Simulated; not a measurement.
# Pb4Cs4Br12, a composed functional: a self-consistent calculation at fixed positions

Program: an electronic-structure code (development build), plane waves with its own PAW datasets. The cell is strained, with displaced atoms. It was generated, and needn't be a real material.

## Input

Lengths are in Å, energies in eV and positions fractional. Keys for the starting density, mixing and convergence are left out.

```yaml
crystal:
  lattice:
    - [5.491325, 5.428511, -5.388121]
    - [-5.47199, 5.460493, 5.439438]
    - [5.370441, 0.035326, 5.302564]
  atoms:
    - { symbol: Pb, position: [0.255749, 0.231167, 0.490794] }
    - { symbol: Pb, position: [0.73232, 0.731781, 0.472414] }
    - { symbol: Pb, position: [0.510857, 0.966388, 0.979494] }
    - { symbol: Pb, position: [0.991892, 0.486703, 3.3e-05] }
    - { symbol: Cs, position: [0.990707, 0.003989, 0.990207] }
    - { symbol: Cs, position: [0.495021, 0.476649, 0.026396] }
    - { symbol: Cs, position: [0.771931, 0.221156, 0.506619] }
    - { symbol: Cs, position: [0.230646, 0.73155, 0.511737] }
    - { symbol: Br, position: [0.377306, 0.129457, 0.761651] }
    - { symbol: Br, position: [0.857533, 0.634065, 0.74677] }
    - { symbol: Br, position: [0.131637, 0.370308, 0.31543] }
    - { symbol: Br, position: [0.622115, 0.859305, 0.281562] }
    - { symbol: Br, position: [0.987356, 0.990978, 0.487955] }
    - { symbol: Br, position: [0.488638, 0.503359, 0.484816] }
    - { symbol: Br, position: [0.734951, 0.283265, 0.942813] }
    - { symbol: Br, position: [0.23517, 0.726231, 0.970077] }
    - { symbol: Br, position: [0.384451, 0.128174, 0.267575] }
    - { symbol: Br, position: [0.86442, 0.613029, 0.229507] }
    - { symbol: Br, position: [0.12772, 0.383052, 0.766683] }
    - { symbol: Br, position: [0.646103, 0.893219, 0.744316] }
kpoints:
  mp_grid: { grid: [2, 2, 3], shift: [0.0, 0.0, 0.5] }
magnetization:
  spin_polarized: false
scf:
  occupations: { method: fermi_dirac }
  lower_state_search: "off"
hamiltonian:
  pseudopotentials: { kind: paw }
  xc: { exchange: rpw86, correlation: pbe }
basis:
  ecutwfc: 420
```

## Result

- Free energy: -104692.3743 eV per cell, -5234.6187 eV per atom (its zero depends on the PAW datasets)
- Energy extrapolated to zero smearing: -104692.3730 eV per cell
- Valence electrons: 176
- k-points at the start of the run: 8
- Spin: not polarised

Electrons near each atom are the smooth valence density's integral over a sphere (radii in Å: Pb 1.40, Cs 1.40, Br 1.40). The spheres may overlap, only waves up to 11 Å⁻¹ are summed, and the values aren't ionic charges.

| Atom | Electrons |
|---|---|
| Pb 1 | 12.30 |
| Pb 2 | 12.34 |
| Pb 3 | 12.12 |
| Pb 4 | 12.21 |
| Cs 5 | 6.66 |
| Cs 6 | 6.68 |
| Cs 7 | 6.68 |
| Cs 8 | 6.67 |
| Br 9 | 6.17 |
| Br 10 | 6.16 |
| Br 11 | 6.26 |
| Br 12 | 6.34 |
| Br 13 | 6.18 |
| Br 14 | 6.23 |
| Br 15 | 6.21 |
| Br 16 | 6.19 |
| Br 17 | 6.23 |
| Br 18 | 6.24 |
| Br 19 | 6.22 |
| Br 20 | 6.30 |

Long-wave Fourier components of the smooth valence density, as its integral over the cell times exp(-iG·r), in electrons:

| h k l | d, Å | Re | Im |
|---|---|---|---|
| 0 1 0 | 8.910 | -2.31 | 0.52 |
| 1 0 0 | 8.874 | -0.70 | 2.95 |
| 1 -1 0 | 7.704 | 2.55 | 3.02 |
| 0 0 1 | 7.546 | -3.27 | 1.85 |
| 1 0 1 | 5.791 | 0.51 | 3.62 |
| 0 1 1 | 5.759 | -1.11 | 4.36 |
| 0 1 -1 | 5.758 | -4.79 | -2.18 |
| 1 0 -1 | 5.707 | 0.47 | 0.95 |
| 1 1 0 | 5.444 | -41.3 | -1.02 |
| 1 -1 1 | 5.425 | -41.4 | -10.6 |
| 1 -1 -1 | 5.357 | -40.0 | 6.51 |
| 1 -2 0 | 4.653 | 4.06 | 4.89 |
| 2 -1 0 | 4.638 | -3.91 | 0.36 |
| 0 2 0 | 4.455 | 0.43 | 0.00 |

This state isn't known to be the ground state.
